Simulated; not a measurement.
# Na2Cd2Br6, r2SCAN: a self-consistent calculation at fixed positions

Program: an electronic-structure code (development build), plane waves with its own PAW datasets. The cell is a known structure type with other elements put in, then strained and with its atoms displaced. It was generated, and needn't be a real material.

## Input

Lengths are in Å, energies in eV and positions fractional. Keys for the starting density, mixing and convergence are left out.

```yaml
crystal:
  lattice:
    - [3.644147, 6.308655, 0.006649]
    - [-3.672971, 6.325296, 0.007455]
    - [-0.000703, 0.007104, 6.463877]
  atoms:
    - { symbol: Na, position: [0.391513, 0.312397, 0.677663] }
    - { symbol: Na, position: [0.695426, 0.653938, 0.177189] }
    - { symbol: Cd, position: [0.993468, 0.006842, 0.396565] }
    - { symbol: Cd, position: [0.011422, 0.00683, 0.848047] }
    - { symbol: Br, position: [0.340554, 0.842742, 0.617166] }
    - { symbol: Br, position: [0.127783, 0.186179, 0.161803] }
    - { symbol: Br, position: [0.804216, 0.313861, 0.64888] }
    - { symbol: Br, position: [0.695298, 0.151014, 0.113921] }
    - { symbol: Br, position: [0.858858, 0.841973, 0.651031] }
    - { symbol: Br, position: [0.181082, 0.630367, 0.164088] }
kpoints:
  mp_grid: { grid: [3, 3, 3], shift: [0.0, 0.5, 0.5] }
magnetization:
  spin_polarized: false
scf:
  occupations: { method: cold, width: 0.0256 }
  lower_state_search: "off"
hamiltonian:
  pseudopotentials: { kind: paw }
  xc: r2scan
basis:
  ecutwfc: 500
```

## Result

- Free energy: -36280.3223 eV per cell, -3628.0322 eV per atom (its zero depends on the PAW datasets)
- Energy extrapolated to zero smearing: -36280.3223 eV per cell
- Valence electrons: 100
- k-points at the start of the run: 14
- Spin: not polarised

Electrons near each atom are the smooth valence density's integral over a sphere (radii in Å: Na 1.40, Cd 1.40, Br 1.40). The spheres may overlap, only waves up to 11 Å⁻¹ are summed, and the values aren't ionic charges.

| Atom | Electrons |
|---|---|
| Na 1 | 8.05 |
| Na 2 | 8.03 |
| Cd 3 | 18.92 |
| Cd 4 | 19.00 |
| Br 5 | 6.20 |
| Br 6 | 6.20 |
| Br 7 | 6.33 |
| Br 8 | 6.20 |
| Br 9 | 6.32 |
| Br 10 | 6.11 |

Long-wave Fourier components of the smooth valence density, as its integral over the cell times exp(-iG·r), in electrons:

| h k l | d, Å | Re | Im |
|---|---|---|---|
| 0 0 1 | 6.464 | -4.55 | 3.24 |
| 0 1 0 | 6.344 | 34.0 | -3.80 |
| 1 0 0 | 6.319 | 33.9 | 3.00 |
| 1 1 0 | 6.317 | 36.9 | 0.33 |
| 0 1 1 | 4.531 | 0.91 | 6.21 |
| 0 1 -1 | 4.525 | -11.3 | -6.84 |
| 1 1 1 | 4.523 | -11.1 | 5.28 |
| 1 0 1 | 4.521 | 2.75 | 0.34 |
| 1 0 -1 | 4.517 | -5.50 | 2.49 |
| 1 1 -1 | 4.513 | 0.45 | -7.94 |
| 1 -1 0 | 3.659 | 35.0 | -1.41 |
| 1 2 0 | 3.657 | 36.6 | -6.49 |
| 2 1 0 | 3.643 | 34.7 | -4.57 |
| 0 0 2 | 3.232 | -13.6 | -2.73 |

This state isn't known to be the ground state.
